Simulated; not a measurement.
# Br2Cl4Cs2Pd, PBE: a self-consistent calculation at fixed positions

Program: an electronic-structure code (development build), plane waves with its own PAW datasets. The cell is a known structure type with other elements put in, then strained and with its atoms displaced. It was generated, and needn't be a real material.

## Input

Lengths are in Å, energies in eV and positions fractional. Keys for the starting density, mixing and convergence are left out.

```yaml
crystal:
  lattice:
    - [-3.987354, 3.98409, 4.401483]
    - [3.983017, -3.986827, 4.400034]
    - [3.976318, 3.975792, -4.403963]
  atoms:
    - { symbol: Br, position: [0.370117, 0.355924, 0.030079] }
    - { symbol: Br, position: [0.681826, 0.689796, 0.039065] }
    - { symbol: Cl, position: [0.215492, 0.205246, 0.406524] }
    - { symbol: Cl, position: [0.211967, 0.783293, 0.01941] }
    - { symbol: Cl, position: [0.7942, 0.802825, 0.599163] }
    - { symbol: Cl, position: [0.811944, 0.225133, 0.994657] }
    - { symbol: Cs, position: [0.74921, 0.277509, 0.478074] }
    - { symbol: Cs, position: [0.250962, 0.761312, 0.517097] }
    - { symbol: Pd, position: [0.977245, 0.987961, 0.988164] }
kpoints:
  mp_grid: { grid: [3, 3, 3], shift: [0.5, 0.5, 0.0] }
magnetization:
  spin_polarized: false
scf:
  occupations: { method: methfessel_paxton, width: 0.0652 }
  lower_state_search: "off"
hamiltonian:
  pseudopotentials: { kind: paw }
  xc: pbe
basis:
  ecutwfc: 420
```

## Result

- Free energy: -28208.2583 eV per cell, -3134.2509 eV per atom (its zero depends on the PAW datasets)
- Energy extrapolated to zero smearing: -28208.2583 eV per cell
- Valence electrons: 78
- k-points at the start of the run: 14
- Spin: not polarised

Electrons near each atom are the smooth valence density's integral over a sphere (radii in Å: Br 1.40, Cl 1.28, Cs 1.40, Pd 1.40). The spheres may overlap, only waves up to 11 Å⁻¹ are summed, and the values aren't ionic charges.

| Atom | Electrons |
|---|---|
| Br 1 | 5.88 |
| Br 2 | 5.87 |
| Cl 3 | 6.20 |
| Cl 4 | 6.16 |
| Cl 5 | 6.30 |
| Cl 6 | 6.22 |
| Cs 7 | 6.69 |
| Cs 8 | 6.68 |
| Pd 9 | 17.35 |

Long-wave Fourier components of the smooth valence density, as its integral over the cell times exp(-iG·r), in electrons:

| h k l | d, Å | Re | Im |
|---|---|---|---|
| 1 0 -1 | 5.906 | 16.4 | 0.54 |
| 0 1 -1 | 5.905 | 16.9 | -0.68 |
| 1 0 0 | 5.902 | 16.0 | 2.82 |
| 0 1 0 | 5.901 | 15.3 | 1.89 |
| 1 -1 0 | 5.636 | 15.2 | -0.26 |
| 0 0 1 | 5.620 | 15.6 | -1.72 |
| 1 1 -1 | 4.401 | 20.4 | 2.93 |
| 1 -1 1 | 3.980 | 13.8 | 2.22 |
| 1 -1 -1 | 3.980 | 15.4 | 2.43 |
| 2 0 -1 | 3.469 | 19.5 | 3.17 |
| 0 2 -1 | 3.468 | 16.8 | -0.88 |
| 1 1 -2 | 3.467 | 18.6 | -0.55 |
| 1 1 0 | 3.463 | 18.1 | 2.40 |
| 2 -1 -1 | 3.304 | 5.49 | 2.05 |

This state isn't known to be the ground state.
